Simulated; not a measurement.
# Mg2Cd6, r2SCAN: a self-consistent calculation at fixed positions

Program: an electronic-structure code (development build), plane waves with its own PAW datasets. The cell is strained, with displaced atoms. It was generated, and needn't be a real material.

## Input

Lengths are in Å, energies in eV and positions fractional. Keys for the starting density, mixing and convergence are left out.

```yaml
crystal:
  lattice:
    - [5.926212, 0.00829, 0.015015]
    - [-2.955927, 5.265252, -0.047124]
    - [0.012152, -0.037023, 4.95596]
  atoms:
    - { symbol: Mg, position: [0.318115, 0.65303, 0.279507] }
    - { symbol: Mg, position: [0.665451, 0.328103, 0.742825] }
    - { symbol: Cd, position: [0.839317, 0.663895, 0.217804] }
    - { symbol: Cd, position: [0.154918, 0.819543, 0.708608] }
    - { symbol: Cd, position: [0.327436, 0.137268, 0.266425] }
    - { symbol: Cd, position: [0.17094, 0.332847, 0.737967] }
    - { symbol: Cd, position: [0.829749, 0.162851, 0.245888] }
    - { symbol: Cd, position: [0.697362, 0.839484, 0.746587] }
kpoints:
  mp_grid: { grid: [4, 4, 4], shift: [0.5, 0.5, 0.0] }
magnetization:
  spin_polarized: false
scf:
  occupations: { method: cold, width: 0.0504 }
  lower_state_search: "off"
hamiltonian:
  pseudopotentials: { kind: paw }
  xc: r2scan
basis:
  ecutwfc: 500
```

## Result

- Free energy: -53461.6804 eV per cell, -6682.7101 eV per atom (its zero depends on the PAW datasets)
- Energy extrapolated to zero smearing: -53461.6803 eV per cell
- Valence electrons: 140
- k-points at the start of the run: 32
- Spin: not polarised

Electrons near each atom are the smooth valence density's integral over a sphere (radii in Å: Mg 1.40, Cd 1.40). The spheres may overlap, only waves up to 11 Å⁻¹ are summed, and the values aren't ionic charges.

| Atom | Electrons |
|---|---|
| Mg 1 | 8.98 |
| Mg 2 | 8.95 |
| Cd 3 | 18.87 |
| Cd 4 | 18.90 |
| Cd 5 | 18.87 |
| Cd 6 | 18.85 |
| Cd 7 | 18.84 |
| Cd 8 | 18.86 |

Long-wave Fourier components of the smooth valence density, as its integral over the cell times exp(-iG·r), in electrons:

| h k l | d, Å | Re | Im |
|---|---|---|---|
| 0 1 0 | 5.269 | 10.3 | 1.69 |
| 1 0 0 | 5.172 | 13.8 | 0.96 |
| 1 -1 0 | 5.159 | 7.70 | -3.13 |
| 0 0 1 | 4.955 | -5.88 | -0.04 |
| 0 1 -1 | 3.637 | 8.93 | 2.36 |
| 1 -1 1 | 3.595 | -10.3 | 5.33 |
| 1 0 -1 | 3.583 | -9.24 | 7.52 |
| 0 1 1 | 3.583 | -14.1 | -2.78 |
| 1 0 1 | 3.573 | 10.6 | 10.7 |
| 1 -1 -1 | 3.553 | 15.6 | -4.80 |
| 1 1 0 | 3.025 | -12.6 | 5.10 |
| 1 -2 0 | 3.018 | -13.7 | -3.80 |
| 2 -1 0 | 2.963 | -11.9 | 3.57 |
| 0 2 0 | 2.635 | -38.4 | -3.49 |

This state isn't known to be the ground state.
